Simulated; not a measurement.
# ReI, PBE: a self-consistent calculation at fixed positions

Program: an electronic-structure code (development build), plane waves with its own PAW datasets. The cell is a known structure type with other elements put in, then strained and with its atoms displaced. It was generated, and needn't be a real material.

## Input

Lengths are in Å, energies in eV and positions fractional. Keys for the starting density, mixing and convergence are left out.

```yaml
crystal:
  lattice:
    - [4.104445, -0.010381, -0.040372]
    - [-0.010381, 3.77156, 0.106262]
    - [-0.040372, 0.106262, 3.823394]
  atoms:
    - { symbol: Re, position: [0.012907, 0.998081, 0.007267] }
    - { symbol: I, position: [0.483416, 0.508561, 0.489755] }
kpoints:
  mp_grid: { grid: [5, 5, 5], shift: [0.0, 0.0, 0.5] }
magnetization:
  spin_polarized: false
scf:
  occupations: { method: fermi_dirac }
  lower_state_search: "off"
hamiltonian:
  pseudopotentials: { kind: paw }
  xc: pbe
basis:
  ecutwfc: 420
```

## Result

- Free energy: -18375.3272 eV per cell, -9187.6636 eV per atom (its zero depends on the PAW datasets)
- Energy extrapolated to zero smearing: -18375.2598 eV per cell
- Valence electrons: 32
- k-points at the start of the run: 63
- Spin: not polarised

Electrons near each atom are the smooth valence density's integral over a sphere (radii in Å: Re 1.40, I 1.40). The spheres may overlap, only waves up to 11 Å⁻¹ are summed, and the values aren't ionic charges.

| Atom | Electrons |
|---|---|
| Re 1 | 12.96 |
| I 2 | 14.86 |

Long-wave Fourier components of the smooth valence density, as its integral over the cell times exp(-iG·r), in electrons:

| h k l | d, Å | Re | Im |
|---|---|---|---|
| 1 0 0 | 4.104 | -1.84 | -2.16 |
| 0 0 1 | 3.818 | -1.87 | -1.24 |
| 0 1 0 | 3.767 | -1.86 | 0.76 |
| 1 0 -1 | 2.824 | 17.1 | 0.10 |
| 1 -1 0 | 2.781 | 16.7 | 0.76 |
| 1 1 0 | 2.769 | 16.7 | -0.05 |
| 1 0 1 | 2.768 | 16.5 | 0.61 |
| 0 1 1 | 2.760 | 16.7 | -0.15 |
| 0 1 -1 | 2.610 | 15.6 | -0.62 |
| 1 -1 -1 | 2.309 | -1.84 | -1.01 |
| 1 1 1 | 2.272 | -1.86 | -1.53 |
| 1 1 -1 | 2.213 | -1.88 | -0.02 |
| 1 -1 1 | 2.192 | -1.77 | -2.35 |
| 2 0 0 | 2.052 | 11.3 | 0.60 |

This state isn't known to be the ground state.
